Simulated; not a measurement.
# CB2TbNi2, PBE: a self-consistent calculation at fixed positions

Program: an electronic-structure code (development build), plane waves with its own PAW datasets. The cell is a slab in vacuum. It was generated, and needn't be a real material.

## Input

Lengths are in Å, energies in eV and positions fractional. Keys for the starting density, mixing and convergence are left out.

```yaml
crystal:
  lattice:
    - [3.60019, 0.0, 0.0]
    - [0.008466, -3.58629, 0.0]
    - [0.0, 0.0, 13.556002]
  atoms:
    - { symbol: C, position: [0.071198, 0.016792, 0.054094] }
    - { symbol: B, position: [0.566333, 0.543106, 0.335514] }
    - { symbol: B, position: [0.048863, 0.027845, 0.17516] }
    - { symbol: Tb, position: [0.573813, 0.538567, 0.047403] }
    - { symbol: Ni, position: [0.540758, 0.015847, 0.245153] }
    - { symbol: Ni, position: [0.047712, 0.522287, 0.260952] }
kpoints:
  mp_grid: { grid: [5, 5, 1], shift: [0.5, 0.0, 0.0] }
magnetization:
  spin_polarized: false
scf:
  occupations: { method: fermi_dirac }
  lower_state_search: "off"
hamiltonian:
  pseudopotentials: { kind: paw }
  xc: pbe
basis:
  ecutwfc: 420
```

## Result

- Free energy: -22179.5453 eV per cell, -3696.5909 eV per atom (its zero depends on the PAW datasets)
- Energy extrapolated to zero smearing: -22179.1235 eV per cell
- Valence electrons: 65
- k-points at the start of the run: 13
- Spin: not polarised

Electrons near each atom are the smooth valence density's integral over a sphere (radii in Å: C 1.06, B 1.15, Tb 1.40, Ni 1.38). The spheres may overlap, only waves up to 11 Å⁻¹ are summed, and the values aren't ionic charges.

| Atom | Electrons |
|---|---|
| C 1 | 3.69 |
| B 2 | 2.50 |
| B 3 | 3.10 |
| Tb 4 | 16.88 |
| Ni 5 | 18.01 |
| Ni 6 | 17.97 |

Long-wave Fourier components of the smooth valence density, as its integral over the cell times exp(-iG·r), in electrons:

| h k l | d, Å | Re | Im |
|---|---|---|---|
| 0 0 1 | 13.556 | 20.4 | -47.2 |
| 0 0 2 | 6.778 | -19.5 | -10.4 |
| 0 0 3 | 4.519 | 12.8 | 16.8 |
| 1 0 0 | 3.600 | -9.06 | 4.11 |
| 0 1 0 | 3.586 | -9.54 | 3.57 |
| 1 0 1 | 3.480 | -7.69 | 6.80 |
| 1 0 -1 | 3.480 | -9.34 | 1.58 |
| 0 1 1 | 3.467 | -4.80 | 4.68 |
| 0 1 -1 | 3.467 | -7.83 | -0.38 |
| 0 0 4 | 3.389 | 32.1 | -16.5 |
| 1 0 2 | 3.179 | -4.68 | 9.28 |
| 1 0 -2 | 3.179 | -9.37 | -1.06 |
| 0 1 2 | 3.170 | -7.42 | 1.66 |
| 0 1 -2 | 3.170 | -8.66 | 1.54 |

This state isn't known to be the ground state.
